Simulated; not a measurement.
# VZnDy4Te4, r2SCAN: a self-consistent calculation at fixed positions

Program: an electronic-structure code (development build), plane waves with its own PAW datasets. The cell is a stack of two films. It was generated, and needn't be a real material.

## Input

Lengths are in Å, energies in eV and positions fractional. Keys for the starting density, mixing and convergence are left out.

```yaml
crystal:
  lattice:
    - [4.606776, 0.051592, 0.036233]
    - [0.043955, 3.828775, 0.016876]
    - [0.137935, 0.075407, 16.546356]
  atoms:
    - { symbol: V, position: [0.322249, 0.612875, 0.060497] }
    - { symbol: Zn, position: [0.785803, 0.07276, 0.054247] }
    - { symbol: Dy, position: [0.531095, 0.921241, 0.227296] }
    - { symbol: Dy, position: [0.025748, 0.438553, 0.443095] }
    - { symbol: Dy, position: [0.562255, 0.910305, 0.638538] }
    - { symbol: Dy, position: [0.98543, 0.399319, 0.850137] }
    - { symbol: Te, position: [0.017694, 0.462721, 0.219634] }
    - { symbol: Te, position: [0.534497, 0.907847, 0.432185] }
    - { symbol: Te, position: [0.058857, 0.458997, 0.650418] }
    - { symbol: Te, position: [0.539924, 0.945451, 0.857396] }
kpoints:
  mp_grid: { grid: [4, 5, 1], shift: [0.5, 0.0, 0.5] }
magnetization:
  spin_polarized: false
scf:
  occupations: { method: fermi_dirac }
  lower_state_search: standard
hamiltonian:
  pseudopotentials: { kind: paw }
  xc: r2scan
basis:
  ecutwfc: 500
```

## Result

- Free energy: -76683.8262 eV per cell, -7668.3826 eV per atom (its zero depends on the PAW datasets)
- Energy extrapolated to zero smearing: -76683.0980 eV per cell
- Valence electrons: 169
- k-points at the start of the run: 10
- Spin: not polarised

Electrons near each atom are the smooth valence density's integral over a sphere (radii in Å: V 1.40, Zn 1.40, Dy 1.40, Te 1.40). The spheres may overlap, only waves up to 11 Å⁻¹ are summed, and the values aren't ionic charges.

| Atom | Electrons |
|---|---|
| V 1 | 11.57 |
| Zn 2 | 11.05 |
| Dy 3 | 17.91 |
| Dy 4 | 17.89 |
| Dy 5 | 17.90 |
| Dy 6 | 17.92 |
| Te 7 | 14.31 |
| Te 8 | 14.33 |
| Te 9 | 14.34 |
| Te 10 | 14.32 |

Long-wave Fourier components of the smooth valence density, as its integral over the cell times exp(-iG·r), in electrons:

| h k l | d, Å | Re | Im |
|---|---|---|---|
| 0 0 1 | 16.544 | -4.31 | -1.06 |
| 0 0 2 | 8.272 | -6.83 | -3.27 |
| 0 0 3 | 5.515 | -16.8 | 3.45 |
| 1 0 0 | 4.605 | -1.39 | 8.47 |
| 1 0 1 | 4.455 | -4.00 | 7.55 |
| 1 0 -1 | 4.418 | 1.67 | -2.97 |
| 0 0 4 | 4.136 | -22.5 | 21.8 |
| 1 0 2 | 4.052 | -0.30 | 7.56 |
| 1 0 -2 | 3.997 | 5.09 | -10.6 |
| 0 1 0 | 3.828 | -0.63 | 7.21 |
| 0 1 1 | 3.736 | 9.49 | -6.11 |
| 0 1 -1 | 3.722 | -2.92 | -2.30 |
| 1 0 3 | 3.563 | -13.9 | -8.96 |
| 1 0 -3 | 3.507 | -5.37 | 5.74 |

This state isn't known to be the ground state.
